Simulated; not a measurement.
# PtSnHf, PBE: a self-consistent calculation at fixed positions

Program: an electronic-structure code (development build), plane waves with its own PAW datasets. The cell is strained, with displaced atoms. It was generated, and needn't be a real material.

## Input

Lengths are in Å, energies in eV and positions fractional. Keys for the starting density, mixing and convergence are left out.

```yaml
crystal:
  lattice:
    - [0.00308, 3.067538, 3.226267]
    - [3.162198, -0.001909, 3.231256]
    - [3.171224, 3.081553, -0.010935]
  atoms:
    - { symbol: Pt, position: [0.417931, 0.537776, 0.50405] }
    - { symbol: Sn, position: [0.028991, 0.948916, 0.01214] }
    - { symbol: Hf, position: [0.250049, 0.234322, 0.265921] }
kpoints:
  mp_grid: { grid: [5, 5, 5], shift: [0.5, 0.5, 0.5] }
magnetization:
  spin_polarized: false
scf:
  occupations: { method: fermi_dirac }
  lower_state_search: "off"
hamiltonian:
  pseudopotentials: { kind: paw }
  xc: pbe
basis:
  ecutwfc: 420
```

## Result

- Free energy: -34268.6945 eV per cell, -11422.8982 eV per atom (its zero depends on the PAW datasets)
- Energy extrapolated to zero smearing: -34268.6659 eV per cell
- Valence electrons: 58
- k-points at the start of the run: 63
- Spin: not polarised

Electrons near each atom are the smooth valence density's integral over a sphere (radii in Å: Pt 1.40, Sn 1.40, Hf 1.40). The spheres may overlap, only waves up to 11 Å⁻¹ are summed, and the values aren't ionic charges.

| Atom | Electrons |
|---|---|
| Pt 1 | 17.13 |
| Sn 2 | 12.59 |
| Hf 3 | 24.32 |

Long-wave Fourier components of the smooth valence density, as the integral over the cell of the density times exp(-iG·r), in electrons:

| h k l | d, Å | Re | Im |
|---|---|---|---|
| 0 0 1 | 3.658 | -5.17 | -19.8 |
| 0 1 0 | 3.644 | -1.44 | -13.3 |
| 1 1 1 | 3.641 | -2.77 | 16.8 |
| 1 0 0 | 3.636 | -1.71 | -27.3 |
| 1 1 0 | 3.234 | 1.58 | 2.61 |
| 0 1 1 | 3.165 | 1.26 | -0.88 |
| 1 0 1 | 3.075 | 0.22 | 4.94 |
| 1 0 -1 | 2.264 | 26.6 | 4.73 |
| 1 2 1 | 2.260 | 27.1 | 3.72 |
| 0 1 -1 | 2.234 | 26.3 | 3.39 |
| 2 1 1 | 2.223 | 25.0 | 4.51 |
| 1 1 2 | 2.210 | 26.7 | 0.25 |
| 1 -1 0 | 2.201 | 24.0 | 0.91 |
| 1 1 -1 | 1.942 | 1.42 | -12.2 |

This state isn't known to be the ground state.
